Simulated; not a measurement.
# Lu2Sr2Cu2S6, a composed functional: a self-consistent calculation at fixed positions

Program: an electronic-structure code (development build), plane waves with its own PAW datasets. The cell is strained, with displaced atoms. It was generated, and needn't be a real material.

## Input

Lengths are in Å, energies in eV and positions fractional. Keys for the starting density, mixing and convergence are left out.

```yaml
crystal:
  lattice:
    - [3.838542, -0.011495, -0.008183]
    - [1.938302, -6.361167, 0.011996]
    - [0.020967, 0.024896, -9.750657]
  atoms:
    - { symbol: Lu, position: [0.998429, 0.992035, 0.001776] }
    - { symbol: Lu, position: [0.012597, 0.983098, 0.502186] }
    - { symbol: Sr, position: [0.745383, 0.501567, 0.730208] }
    - { symbol: Sr, position: [0.268355, 0.511229, 0.292775] }
    - { symbol: Cu, position: [0.472384, 0.059896, 0.72616] }
    - { symbol: Cu, position: [0.560393, 0.927183, 0.263761] }
    - { symbol: S, position: [0.43368, 0.263328, 0.93007] }
    - { symbol: S, position: [0.604168, 0.746728, 0.40258] }
    - { symbol: S, position: [0.637508, 0.729677, 0.053751] }
    - { symbol: S, position: [0.415381, 0.267628, 0.584235] }
    - { symbol: S, position: [0.052271, 0.858926, 0.75673] }
    - { symbol: S, position: [0.919671, 0.180196, 0.252255] }
kpoints:
  mp_grid: { grid: [5, 3, 2], shift: [0.0, 0.5, 0.5] }
magnetization:
  spin_polarized: false
scf:
  occupations: { method: fermi_dirac }
  lower_state_search: "off"
hamiltonian:
  pseudopotentials: { kind: paw }
  xc: { exchange: r2scan, correlation: pbe }
basis:
  ecutwfc: 500
```

## Result

- Free energy: -55308.6836 eV per cell, -4609.0570 eV per atom (its zero depends on the PAW datasets)
- Energy extrapolated to zero smearing: -55308.6833 eV per cell
- Valence electrons: 144
- k-points at the start of the run: 15
- Spin: not polarised

Electrons near each atom are the smooth valence density's integral over a sphere (radii in Å: Lu 1.40, Sr 1.40, Cu 1.40, S 1.32). The spheres may overlap, only waves up to 11 Å⁻¹ are summed, and the values aren't ionic charges.

| Atom | Electrons |
|---|---|
| Lu 1 | 23.00 |
| Lu 2 | 22.96 |
| Sr 3 | 8.06 |
| Sr 4 | 8.15 |
| Cu 5 | 19.35 |
| Cu 6 | 19.42 |
| S 7 | 5.50 |
| S 8 | 6.40 |
| S 9 | 5.49 |
| S 10 | 5.91 |
| S 11 | 5.65 |
| S 12 | 5.52 |

Long-wave Fourier components of the smooth valence density, as its integral over the cell times exp(-iG·r), in electrons:

| h k l | d, Å | Re | Im |
|---|---|---|---|
| 0 0 1 | 9.751 | -6.66 | 0.31 |
| 0 1 0 | 6.355 | 64.8 | 4.72 |
| 0 1 -1 | 5.337 | -16.1 | -1.60 |
| 0 1 1 | 5.312 | 13.9 | 0.60 |
| 0 0 2 | 4.875 | -2.33 | 0.24 |
| 0 1 -2 | 3.878 | 21.3 | 5.62 |
| 0 1 2 | 3.859 | 11.7 | -2.15 |
| 1 1 0 | 3.681 | 6.82 | 4.46 |
| 1 0 0 | 3.668 | 1.91 | 4.08 |
| 1 1 1 | 3.446 | 0.18 | 0.18 |
| 1 1 -1 | 3.441 | 5.92 | -0.68 |
| 1 0 1 | 3.440 | 7.73 | 2.64 |
| 1 0 -1 | 3.427 | -0.30 | 3.73 |
| 0 0 3 | 3.250 | 19.2 | 0.39 |

This state isn't known to be the ground state.
